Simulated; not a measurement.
# Pb8Cd2Mo2, revPBE: a self-consistent calculation at fixed positions

Program: an electronic-structure code (development build), plane waves with its own PAW datasets. The cell is a known structure type with other elements put in, at an estimated volume. It was generated, and needn't be a real material.

## Input

Lengths are in Å, energies in eV and positions fractional. Keys for the starting density, mixing and convergence are left out.

```yaml
crystal:
  lattice:
    - [0.0, 6.937262, 0.0]
    - [6.937262, 0.0, 0.0]
    - [3.468631, 3.468631, -7.50754]
  atoms:
    - { symbol: Pb, position: [0.235, 0.345, 0.81] }
    - { symbol: Pb, position: [0.095, 0.205, 0.31] }
    - { symbol: Pb, position: [0.955, 0.845, 0.81] }
    - { symbol: Pb, position: [0.595, 0.485, 0.31] }
    - { symbol: Pb, position: [0.515, 0.905, 0.69] }
    - { symbol: Pb, position: [0.655, 0.045, 0.19] }
    - { symbol: Pb, position: [0.795, 0.405, 0.69] }
    - { symbol: Pb, position: [0.155, 0.765, 0.19] }
    - { symbol: Cd, position: [0.5, 0.5, 0.0] }
    - { symbol: Cd, position: [0.25, 0.75, 0.5] }
    - { symbol: Mo, position: [0.0, 0.0, 0.0] }
    - { symbol: Mo, position: [0.75, 0.25, 0.5] }
kpoints:
  mp_grid: { grid: [3, 3, 3], shift: [0.0, 0.0, 0.0] }
magnetization:
  spin_polarized: false
scf:
  occupations: { method: fermi_dirac }
  lower_state_search: "off"
hamiltonian:
  pseudopotentials: { kind: paw }
  xc: revpbe
basis:
  ecutwfc: 420
```

## Result

- Free energy: -121769.7644 eV per cell, -10147.4804 eV per atom (its zero depends on the PAW datasets)
- Energy extrapolated to zero smearing: -121769.6229 eV per cell
- Valence electrons: 180
- k-points at the start of the run: 6
- Spin: not polarised

Electrons near each atom are the smooth valence density's integral over a sphere (radii in Å: Pb 1.40, Cd 1.40, Mo 1.40). The spheres may overlap, only waves up to 11 Å⁻¹ are summed, and the values aren't ionic charges.

| Atom | Electrons |
|---|---|
| Pb 1 | 12.12 |
| Pb 2 | 12.12 |
| Pb 3 | 12.12 |
| Pb 4 | 12.12 |
| Pb 5 | 12.12 |
| Pb 6 | 12.12 |
| Pb 7 | 12.12 |
| Pb 8 | 12.12 |
| Cd 9 | 18.70 |
| Cd 10 | 18.70 |
| Mo 11 | 13.20 |
| Mo 12 | 13.20 |

Long-wave Fourier components of the smooth valence density, as its integral over the cell times exp(-iG·r), in electrons:

| h k l | d, Å | Re | Im |
|---|---|---|---|
| 0 1 0 | 6.298 | -1.87 | 1.87 |
| 0 1 1 | 6.298 | -1.87 | -1.87 |
| 1 0 0 | 6.298 | -1.87 | -1.87 |
| 1 0 1 | 6.298 | -1.87 | 1.87 |
| 1 1 0 | 4.106 | 52.1 | 0.00 |
| 1 1 2 | 4.106 | 52.1 | 0.00 |
| 1 -1 1 | 4.106 | 52.1 | 0.00 |
| 1 -1 -1 | 4.106 | 52.1 | 0.00 |
| 0 1 2 | 4.059 | 3.54 | -3.54 |
| 0 1 -1 | 4.059 | 3.54 | 3.54 |
| 1 0 2 | 4.059 | 3.54 | 3.54 |
| 1 0 -1 | 4.059 | 3.54 | -3.54 |
| 0 0 2 | 3.754 | -3.66 | 0.00 |
| 0 2 1 | 3.469 | 6.59 | 0.00 |

This state isn't known to be the ground state.
